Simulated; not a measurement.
# PdSbYbIn2Pr2Ag4, LDA: a self-consistent calculation at fixed positions

Program: an electronic-structure code (development build), plane waves with its own PAW datasets. The cell is a stack of two films. It was generated, and needn't be a real material.

## Input

Lengths are in Å, energies in eV and positions fractional. Keys for the starting density, mixing and convergence are left out.

```yaml
crystal:
  lattice:
    - [4.87833, -0.007641, 0.000791]
    - [2.445782, -4.174124, 0.005019]
    - [0.002174, -0.014678, 13.276502]
  atoms:
    - { symbol: Pd, position: [0.746616, 0.60745, 0.073238] }
    - { symbol: Sb, position: [0.393142, 0.325341, 0.181114] }
    - { symbol: Yb, position: [0.124384, 0.946042, 0.12313] }
    - { symbol: In, position: [0.66957, 0.050834, 0.412758] }
    - { symbol: In, position: [0.007838, 0.386266, 0.753926] }
    - { symbol: Pr, position: [0.341777, 0.707427, 0.578093] }
    - { symbol: Pr, position: [0.697141, 0.02695, 0.928362] }
    - { symbol: Ag, position: [0.036431, 0.324973, 0.503985] }
    - { symbol: Ag, position: [0.351103, 0.701324, 0.832696] }
    - { symbol: Ag, position: [0.361729, 0.663721, 0.32191] }
    - { symbol: Ag, position: [0.684612, 0.059199, 0.681834] }
kpoints:
  mp_grid: { grid: [4, 4, 2], shift: [0.5, 0.5, 0.0] }
magnetization:
  spin_polarized: false
scf:
  occupations: { method: methfessel_paxton, width: 0.0279 }
  lower_state_search: "off"
hamiltonian:
  pseudopotentials: { kind: paw }
  xc: lda
basis:
  ecutwfc: 420
```

## Result

- Free energy: -80991.5316 eV per cell, -7362.8665 eV per atom (its zero depends on the PAW datasets)
- Energy extrapolated to zero smearing: -80991.5310 eV per cell
- Valence electrons: 185
- k-points at the start of the run: 16
- Spin: not polarised

Electrons near each atom are the smooth valence density's integral over a sphere (radii in Å: Pd 1.40, Sb 1.40, Yb 1.40, In 1.40, Pr 1.40, Ag 1.40). The spheres may overlap, only waves up to 11 Å⁻¹ are summed, and the values aren't ionic charges.

| Atom | Electrons |
|---|---|
| Pd 1 | 17.30 |
| Sb 2 | 13.36 |
| Yb 3 | 22.31 |
| In 4 | 11.41 |
| In 5 | 11.46 |
| Pr 6 | 10.43 |
| Pr 7 | 10.43 |
| Ag 8 | 18.12 |
| Ag 9 | 18.09 |
| Ag 10 | 18.16 |
| Ag 11 | 18.10 |

Long-wave Fourier components of the smooth valence density, as its integral over the cell times exp(-iG·r), in electrons:

| h k l | d, Å | Re | Im |
|---|---|---|---|
| 0 0 1 | 13.277 | 3.23 | -3.38 |
| 0 0 2 | 6.638 | -5.36 | -20.1 |
| 0 0 3 | 4.426 | -21.7 | -28.7 |
| 1 1 0 | 4.217 | 22.7 | -3.49 |
| 1 0 0 | 4.205 | -7.56 | -10.9 |
| 0 1 0 | 4.170 | 4.34 | 11.0 |
| 1 1 1 | 4.021 | 3.97 | -17.9 |
| 1 1 -1 | 4.017 | 11.6 | 5.06 |
| 1 0 -1 | 4.010 | 15.9 | -0.74 |
| 1 0 1 | 4.008 | -17.9 | 5.23 |
| 0 1 1 | 3.981 | 9.50 | 23.1 |
| 0 1 -1 | 3.976 | -1.67 | 16.8 |
| 1 1 2 | 3.562 | -25.1 | -10.2 |
| 1 1 -2 | 3.557 | -11.2 | -23.7 |

This state isn't known to be the ground state.
